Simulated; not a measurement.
# F6CrCs2K, PBE: a self-consistent calculation at fixed positions

Program: an electronic-structure code (development build), plane waves with its own PAW datasets. The cell is a known structure type with other elements put in, at an estimated volume. It was generated, and needn't be a real material.

## Input

Lengths are in Å, energies in eV and positions fractional. Keys for the starting density, mixing and convergence are left out.

```yaml
crystal:
  lattice:
    - [0.0, 4.46821747, 4.46821747]
    - [4.46821747, 0.0, 4.46821747]
    - [4.46821747, 4.46821747, 0.0]
  atoms:
    - { symbol: F, position: [0.7807, 0.2193, 0.2193] }
    - { symbol: F, position: [0.2193, 0.7807, 0.2193] }
    - { symbol: F, position: [0.2193, 0.7807, 0.7807] }
    - { symbol: F, position: [0.7807, 0.2193, 0.7807] }
    - { symbol: F, position: [0.2193, 0.2193, 0.7807] }
    - { symbol: F, position: [0.7807, 0.7807, 0.2193] }
    - { symbol: Cr, position: [0.0, 0.0, 0.0] }
    - { symbol: Cs, position: [0.25, 0.25, 0.25] }
    - { symbol: Cs, position: [0.75, 0.75, 0.75] }
    - { symbol: K, position: [0.5, 0.5, 0.5] }
kpoints:
  mp_grid: { grid: [4, 4, 4], shift: [0.0, 0.0, 0.0] }
magnetization:
  spin_polarized: false
scf:
  occupations: { method: methfessel_paxton, width: 0.0242 }
hamiltonian:
  pseudopotentials: { kind: paw }
  xc: pbe
basis:
  ecutwfc: 420
```

## Result

- Free energy: -21116.5233 eV per cell, -2111.6523 eV per atom (its zero depends on the PAW datasets)
- Energy extrapolated to zero smearing: -21116.5221 eV per cell
- Valence electrons: 83
- k-points at the start of the run: 8
- Spin: not polarised

Electrons near each atom are the smooth valence density's integral over a sphere (radii in Å: F 0.96, Cr 1.40, Cs 1.40, K 1.40). The spheres may overlap, only waves up to 11 Å⁻¹ are summed, and the values aren't ionic charges.

| Atom | Electrons |
|---|---|
| F 1 | 6.70 |
| F 2 | 6.70 |
| F 3 | 6.70 |
| F 4 | 6.70 |
| F 5 | 6.70 |
| F 6 | 6.70 |
| Cr 7 | 13.94 |
| Cs 8 | 6.71 |
| Cs 9 | 6.71 |
| K 10 | 7.94 |

Long-wave Fourier components of the smooth valence density, as its integral over the cell times exp(-iG·r), in electrons:

| h k l | d, Å | Re | Im |
|---|---|---|---|
| 0 0 1 | 5.160 | 12.2 | 0.00 |
| 0 1 0 | 5.160 | 12.2 | 0.00 |
| 1 0 0 | 5.160 | 12.2 | 0.00 |
| 1 1 1 | 5.160 | 12.2 | 0.00 |
| 0 1 1 | 4.468 | 20.9 | 0.00 |
| 1 0 1 | 4.468 | 20.9 | 0.00 |
| 1 1 0 | 4.468 | 20.9 | 0.00 |
| 1 2 1 | 3.159 | 11.8 | 0.00 |
| 2 1 1 | 3.159 | 11.8 | 0.00 |
| 0 1 -1 | 3.159 | 11.8 | 0.00 |
| 1 0 -1 | 3.159 | 11.8 | 0.00 |
| 1 1 2 | 3.159 | 11.8 | 0.00 |
| 1 -1 0 | 3.159 | 11.8 | 0.00 |
| 0 1 2 | 2.694 | 2.32 | 0.00 |

This state isn't known to be the ground state.
